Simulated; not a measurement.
# Ag2As4Pr2, a composed functional: a self-consistent calculation at fixed positions

Program: an electronic-structure code (development build), plane waves with its own PAW datasets. The cell is a known structure type with other elements put in, then strained and with its atoms displaced. It was generated, and needn't be a real material.

## Input

Lengths are in Å, energies in eV and positions fractional. Keys for the starting density, mixing and convergence are left out.

```yaml
crystal:
  lattice:
    - [4.109905, 0.022572, 0.07221]
    - [0.022572, 4.149663, 0.003374]
    - [0.186402, 0.00871, 10.628087]
  atoms:
    - { symbol: Ag, position: [0.653443, 0.202152, 0.994437] }
    - { symbol: Ag, position: [0.262582, 0.810692, 0.992564] }
    - { symbol: As, position: [0.298729, 0.280626, 0.173476] }
    - { symbol: As, position: [0.780197, 0.71712, 0.822281] }
    - { symbol: Pr, position: [0.231887, 0.282149, 0.732754] }
    - { symbol: Pr, position: [0.762315, 0.737045, 0.306006] }
    - { symbol: As, position: [0.763405, 0.196616, 0.454403] }
    - { symbol: As, position: [0.341466, 0.67463, 0.493806] }
kpoints:
  mp_grid: { grid: [5, 4, 2], shift: [0.0, 0.0, 0.5] }
magnetization:
  spin_polarized: false
scf:
  occupations: { method: fermi_dirac, width: 0.0624 }
  lower_state_search: "off"
hamiltonian:
  pseudopotentials: { kind: paw }
  xc:
    exchange: { pbe: { weight: 1.0, kappa: 1.018, mu: 0.2069 } }
    correlation: lyp
basis:
  ecutwfc: 420
```

## Result

- Free energy: -48407.6683 eV per cell, -6050.9585 eV per atom (its zero depends on the PAW datasets)
- Energy extrapolated to zero smearing: -48407.4911 eV per cell
- Valence electrons: 124
- k-points at the start of the run: 20
- Spin: not polarised

Electrons near each atom are the smooth valence density's integral over a sphere (radii in Å: Ag 1.40, As 1.40, Pr 1.40). The spheres may overlap, only waves up to 11 Å⁻¹ are summed, and the values aren't ionic charges.

| Atom | Electrons |
|---|---|
| Ag 1 | 18.37 |
| Ag 2 | 18.28 |
| As 3 | 14.14 |
| As 4 | 14.20 |
| Pr 5 | 10.43 |
| Pr 6 | 10.69 |
| As 7 | 14.25 |
| As 8 | 14.12 |

Long-wave Fourier components of the smooth valence density, as its integral over the cell times exp(-iG·r), in electrons:

| h k l | d, Å | Re | Im |
|---|---|---|---|
| 0 0 1 | 10.623 | 15.9 | -2.35 |
| 0 0 2 | 5.312 | 24.6 | 14.6 |
| 0 1 0 | 4.149 | 1.54 | -0.85 |
| 1 0 0 | 4.108 | -15.1 | -0.33 |
| 1 0 1 | 3.877 | -7.57 | -0.86 |
| 0 1 1 | 3.867 | 0.81 | -3.99 |
| 0 1 -1 | 3.863 | 18.7 | -0.76 |
| 1 0 -1 | 3.787 | -2.46 | -10.9 |
| 0 0 3 | 3.541 | -4.12 | -10.4 |
| 1 0 2 | 3.306 | -41.1 | 2.15 |
| 0 1 2 | 3.272 | -6.52 | 3.66 |
| 0 1 -2 | 3.268 | 28.9 | -0.74 |
| 1 0 -2 | 3.196 | 12.2 | -5.30 |
| 1 1 0 | 2.935 | 8.88 | 10.8 |

This state isn't known to be the ground state.
